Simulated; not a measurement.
# P2TmCo2, r2SCAN: a self-consistent calculation at fixed positions

Program: an electronic-structure code (development build), plane waves with its own PAW datasets. The cell is a known structure type with other elements put in, then strained and with its atoms displaced. It was generated, and needn't be a real material.

## Input

Lengths are in Å, energies in eV and positions fractional. Keys for the starting density, mixing and convergence are left out.

```yaml
crystal:
  lattice:
    - [0.070988, 3.824752, 0.030042]
    - [3.568885, 0.070988, -0.012092]
    - [1.838437, 1.901904, -5.732326]
  atoms:
    - { symbol: P, position: [0.367837, 0.371348, 0.298922] }
    - { symbol: P, position: [0.570655, 0.551867, 0.74541] }
    - { symbol: Tm, position: [0.931752, 0.022564, 0.013991], spin: 2.0 }
    - { symbol: Co, position: [0.728403, 0.252679, 0.497918], spin: -3.0 }
    - { symbol: Co, position: [0.273272, 0.670197, 0.546434], spin: 3.0 }
kpoints:
  mp_grid: { grid: [5, 5, 3], shift: [0.5, 0.0, 0.5] }
magnetization:
  spin_polarized: true
scf:
  occupations: { method: fermi_dirac }
hamiltonian:
  pseudopotentials: { kind: paw }
  xc: r2scan
basis:
  ecutwfc: 500
```

## Result

- Free energy: -24706.8036 eV per cell, -4941.3607 eV per atom (its zero depends on the PAW datasets)
- Energy extrapolated to zero smearing: -24706.7256 eV per cell
- Valence electrons: 67
- k-points at the start of the run: 38
- Spin: collinear
- Total spin moment of the cell: about 0.5 μB

Electrons near each atom are the smooth valence density's integral over a sphere (radii in Å: P 1.39, Tm 1.40, Co 1.39). The spheres may overlap, only waves up to 11 Å⁻¹ are summed, and the values aren't ionic charges. The spin moments are the program's own, from other spheres that don't overlap.

| Atom | Electrons | Spin moment, μB |
|---|---|---|
| P 1 | 5.17 | 0.00 |
| P 2 | 5.59 | 0.00 |
| Tm 3 | 20.76 | 1.51 |
| Co 4 | 17.36 | -0.61 |
| Co 5 | 17.59 | -0.38 |

Long-wave Fourier components of the smooth valence density, as its integral over the cell times exp(-iG·r), in electrons:

| h k l | d, Å | Re | Im |
|---|---|---|---|
| 0 0 1 | 5.741 | -11.6 | 2.68 |
| 1 0 0 | 3.644 | 7.80 | 6.47 |
| 1 0 1 | 3.609 | 22.0 | 4.55 |
| 0 1 1 | 3.413 | 17.5 | -3.78 |
| 0 1 0 | 3.400 | 6.11 | -5.00 |
| 0 0 2 | 2.870 | 34.7 | -8.30 |
| 1 0 -1 | 2.726 | 14.5 | 7.97 |
| 1 0 2 | 2.683 | 6.80 | 6.39 |
| 1 1 1 | 2.659 | -7.11 | 1.27 |
| 0 1 2 | 2.619 | 17.2 | -4.63 |
| 0 1 -1 | 2.600 | 24.5 | 3.30 |
| 1 -1 0 | 2.559 | -6.31 | 12.8 |
| 1 1 0 | 2.418 | 35.2 | 9.34 |
| 1 1 2 | 2.408 | 34.0 | 0.36 |

This state isn't known to be the ground state. An open f shell has many self-consistent states, and a run often ends in a higher one.
